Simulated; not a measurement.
# Si4O2N4, a composed functional: a self-consistent calculation at fixed positions

Program: an electronic-structure code (development build), plane waves with its own PAW datasets. The cell is disordered. It was generated, and needn't be a real material.

## Input

Lengths are in Å, energies in eV and positions fractional. Keys for the starting density, mixing and convergence are left out.

```yaml
crystal:
  lattice:
    - [5.52163, 0.991488, -1.028896]
    - [-0.484949, 4.250189, -0.843159]
    - [-0.38249, 0.660918, 5.345234]
  atoms:
    - { symbol: Si, position: [0.259233, 0.406501, 0.398009] }
    - { symbol: Si, position: [0.685161, 0.091905, 0.589569] }
    - { symbol: Si, position: [0.41548, 0.904042, 0.15196] }
    - { symbol: Si, position: [0.970376, 0.061782, 0.045253] }
    - { symbol: O, position: [0.52871, 0.386697, 0.102965] }
    - { symbol: O, position: [0.782776, 0.683589, 0.156744] }
    - { symbol: "N", position: [0.461734, 0.72574, 0.737463] }
    - { symbol: "N", position: [0.212431, 0.344582, 0.828197] }
    - { symbol: "N", position: [0.855961, 0.51971, 0.842949] }
    - { symbol: "N", position: [0.897641, 0.605938, 0.50874] }
kpoints:
  mp_grid: { grid: [3, 4, 4], shift: [0.5, 0.0, 0.0] }
magnetization:
  spin_polarized: false
scf:
  occupations: { method: gaussian, width: 0.1369 }
  lower_state_search: "off"
hamiltonian:
  pseudopotentials: { kind: paw }
  xc: { exchange: r2scan, correlation: pbe }
basis:
  ecutwfc: 500
```

## Result

- Free energy: -5207.5193 eV per cell, -520.7519 eV per atom (its zero depends on the PAW datasets)
- Energy extrapolated to zero smearing: -5207.5012 eV per cell
- Valence electrons: 48
- k-points at the start of the run: 26
- Spin: not polarised

Electrons near each atom are the smooth valence density's integral over a sphere (radii in Å: Si 1.40, O 0.95, N 1.02). The spheres may overlap, only waves up to 11 Å⁻¹ are summed, and the values aren't ionic charges.

| Atom | Electrons |
|---|---|
| Si 1 | 2.86 |
| Si 2 | 2.85 |
| Si 3 | 2.99 |
| Si 4 | 2.96 |
| O 5 | 5.43 |
| O 6 | 5.45 |
| N 7 | 4.35 |
| N 8 | 4.30 |
| N 9 | 4.37 |
| N 10 | 4.38 |

Long-wave Fourier components of the smooth valence density, as its integral over the cell times exp(-iG·r), in electrons:

| h k l | d, Å | Re | Im |
|---|---|---|---|
| 1 0 0 | 5.536 | -2.21 | 5.94 |
| 0 0 1 | 5.255 | 6.76 | 1.45 |
| 0 1 0 | 4.335 | -12.5 | 3.20 |
| 1 0 -1 | 4.318 | -6.44 | -0.95 |
| 1 1 0 | 3.563 | -8.48 | -2.18 |
| 1 0 1 | 3.449 | 0.88 | 2.43 |
| 0 1 -1 | 3.418 | -2.79 | -1.00 |
| 1 -1 0 | 3.281 | 5.54 | -4.34 |
| 0 1 1 | 3.275 | -1.80 | -4.26 |
| 1 1 -1 | 3.228 | -1.41 | -0.01 |
| 1 -1 -1 | 2.915 | 12.1 | 2.45 |
| 2 0 0 | 2.768 | 0.01 | 6.31 |
| 1 1 1 | 2.731 | 5.31 | -2.45 |
| 2 0 -1 | 2.708 | 1.25 | -1.71 |

This state isn't known to be the ground state.
